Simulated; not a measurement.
# Si6MgCo6, a composed functional: a self-consistent calculation at fixed positions

Program: an electronic-structure code (development build), plane waves with its own PAW datasets. The cell is a crystal's, with a point defect. It was generated, and needn't be a real material.

## Input

Lengths are in Å, energies in eV and positions fractional. Keys for the starting density, mixing and convergence are left out.

```yaml
crystal:
  lattice:
    - [5.193527, -0.077007, -0.106317]
    - [-2.663454, 4.197069, 0.109726]
    - [-0.162373, 0.099758, 7.438389]
  atoms:
    - { symbol: Si, position: [0.340284, 0.66941, 0.015278] }
    - { symbol: Si, position: [0.674162, 0.362712, 0.007771] }
    - { symbol: Mg, position: [0.996159, 0.514027, 0.256102] }
    - { symbol: Co, position: [0.504736, 0.983173, 0.262685] }
    - { symbol: Co, position: [0.537692, 0.559944, 0.250334] }
    - { symbol: Co, position: [0.497005, 0.002392, 0.750929] }
    - { symbol: Co, position: [0.991909, 0.488033, 0.742374] }
    - { symbol: Co, position: [0.479684, 0.465279, 0.754413] }
    - { symbol: Si, position: [0.002075, 0.022035, 0.345255] }
    - { symbol: Si, position: [0.003269, 0.992544, 0.685203] }
    - { symbol: Co, position: [0.028864, 0.019546, 0.003474] }
    - { symbol: Si, position: [0.322492, 0.637633, 0.497457] }
    - { symbol: Si, position: [0.677452, 0.349165, 0.513217] }
kpoints:
  mp_grid: { grid: [4, 4, 3], shift: [0.0, 0.5, 0.0] }
magnetization:
  spin_polarized: false
scf:
  occupations: { method: fermi_dirac }
  lower_state_search: "off"
hamiltonian:
  pseudopotentials: { kind: paw }
  xc: { exchange: rpw86, correlation: pbe }
basis:
  ecutwfc: 420
```

## Result

- Free energy: -36733.7835 eV per cell, -2825.6757 eV per atom (its zero depends on the PAW datasets)
- Energy extrapolated to zero smearing: -36733.6064 eV per cell
- Valence electrons: 136
- k-points at the start of the run: 24
- Spin: not polarised

Electrons near each atom are the smooth valence density's integral over a sphere (radii in Å: Si 1.40, Mg 1.40, Co 1.39). The spheres may overlap, only waves up to 11 Å⁻¹ are summed, and the values aren't ionic charges.

| Atom | Electrons |
|---|---|
| Si 1 | 3.77 |
| Si 2 | 3.69 |
| Mg 3 | 10.13 |
| Co 4 | 17.39 |
| Co 5 | 17.43 |
| Co 6 | 17.23 |
| Co 7 | 17.30 |
| Co 8 | 17.30 |
| Si 9 | 3.50 |
| Si 10 | 3.54 |
| Co 11 | 16.46 |
| Si 12 | 3.81 |
| Si 13 | 3.86 |

Long-wave Fourier components of the smooth valence density, as its integral over the cell times exp(-iG·r), in electrons:

| h k l | d, Å | Re | Im |
|---|---|---|---|
| 0 0 1 | 7.432 | 11.0 | 6.54 |
| 1 -1 0 | 4.462 | -7.83 | 0.88 |
| 1 0 0 | 4.343 | -20.5 | 0.07 |
| 0 1 0 | 4.156 | -7.69 | 1.32 |
| 1 -1 -1 | 3.912 | 9.74 | 5.08 |
| 1 0 -1 | 3.785 | 6.51 | -8.26 |
| 1 -1 1 | 3.744 | 19.5 | -7.49 |
| 0 0 2 | 3.716 | -58.1 | 1.45 |
| 1 0 1 | 3.715 | 16.4 | 3.16 |
| 0 1 1 | 3.668 | 23.3 | -8.08 |
| 0 1 -1 | 3.588 | 0.42 | 5.02 |
| 1 -1 -2 | 2.928 | 29.5 | -1.28 |
| 1 0 -2 | 2.853 | 38.9 | -0.81 |
| 0 1 2 | 2.807 | 27.0 | -2.17 |

This state isn't known to be the ground state.
